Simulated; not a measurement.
# Ge2Tl2Na4O8, r2SCAN: a self-consistent calculation at fixed positions

Program: an electronic-structure code (development build), plane waves with its own PAW datasets. The cell is a known structure type with other elements put in, then strained and with its atoms displaced. It was generated, and needn't be a real material.

## Input

Lengths are in Å, energies in eV and positions fractional. Keys for the starting density, mixing and convergence are left out.

```yaml
crystal:
  lattice:
    - [7.870532, -0.073874, -0.013033]
    - [-0.057644, 5.948339, -0.075724]
    - [-0.002952, -0.072342, 5.660532]
  atoms:
    - { symbol: Ge, position: [0.24228, 0.697566, 0.016853] }
    - { symbol: Ge, position: [0.745783, 0.314756, 0.496236] }
    - { symbol: Tl, position: [0.008618, 0.182269, 0.002159] }
    - { symbol: Tl, position: [0.504985, 0.818931, 0.509046] }
    - { symbol: Na, position: [0.243306, 0.322237, 0.488863] }
    - { symbol: Na, position: [0.744699, 0.6804, 0.976811] }
    - { symbol: Na, position: [0.008646, 0.802319, 0.489223] }
    - { symbol: Na, position: [0.504492, 0.190042, 0.988723] }
    - { symbol: O, position: [0.22506, 0.371694, 0.926668] }
    - { symbol: O, position: [0.730366, 0.605695, 0.412467] }
    - { symbol: O, position: [0.278508, 0.715378, 0.342654] }
    - { symbol: O, position: [0.77506, 0.287845, 0.823361] }
    - { symbol: O, position: [0.059758, 0.833616, 0.925103] }
    - { symbol: O, position: [0.544736, 0.157925, 0.41554] }
    - { symbol: O, position: [0.452351, 0.802711, 0.872913] }
    - { symbol: O, position: [0.942844, 0.2017, 0.377794] }
kpoints:
  mp_grid: { grid: [3, 3, 3], shift: [0.0, 0.5, 0.0] }
magnetization:
  spin_polarized: false
scf:
  occupations: { method: fermi_dirac }
  lower_state_search: "off"
hamiltonian:
  pseudopotentials: { kind: paw }
  xc: r2scan
basis:
  ecutwfc: 500
```

## Result

- Free energy: -42027.7118 eV per cell, -2626.7320 eV per atom (its zero depends on the PAW datasets)
- Energy extrapolated to zero smearing: -42027.6646 eV per cell
- Valence electrons: 138
- k-points at the start of the run: 14
- Spin: not polarised

Electrons near each atom are the smooth valence density's integral over a sphere (radii in Å: Ge 1.40, Tl 1.40, Na 1.40, O 0.95). The spheres may overlap, only waves up to 11 Å⁻¹ are summed, and the values aren't ionic charges.

| Atom | Electrons |
|---|---|
| Ge 1 | 13.87 |
| Ge 2 | 14.08 |
| Tl 3 | 11.46 |
| Tl 4 | 11.49 |
| Na 5 | 8.21 |
| Na 6 | 8.22 |
| Na 7 | 8.27 |
| Na 8 | 8.29 |
| O 9 | 5.64 |
| O 10 | 5.68 |
| O 11 | 5.70 |
| O 12 | 5.67 |
| O 13 | 5.74 |
| O 14 | 5.68 |
| O 15 | 5.65 |
| O 16 | 5.69 |

Long-wave Fourier components of the smooth valence density, as its integral over the cell times exp(-iG·r), in electrons:

| h k l | d, Å | Re | Im |
|---|---|---|---|
| 1 0 0 | 7.869 | 0.09 | -0.58 |
| 0 1 0 | 5.946 | -2.80 | -0.02 |
| 0 0 1 | 5.659 | -0.39 | -0.73 |
| 1 -1 0 | 4.788 | -18.2 | 5.26 |
| 1 1 0 | 4.701 | 16.0 | -8.38 |
| 1 0 -1 | 4.600 | 10.6 | -15.6 |
| 1 0 1 | 4.589 | 5.50 | -19.3 |
| 0 1 -1 | 4.153 | 0.73 | 6.40 |
| 0 1 1 | 4.048 | 2.27 | 7.82 |
| 2 0 0 | 3.935 | -7.43 | -4.80 |
| 1 -1 1 | 3.690 | 4.12 | 4.49 |
| 1 1 -1 | 3.655 | 0.45 | 7.21 |
| 1 -1 -1 | 3.622 | 3.93 | 3.66 |
| 1 1 1 | 3.578 | 3.42 | 2.02 |

This state isn't known to be the ground state.
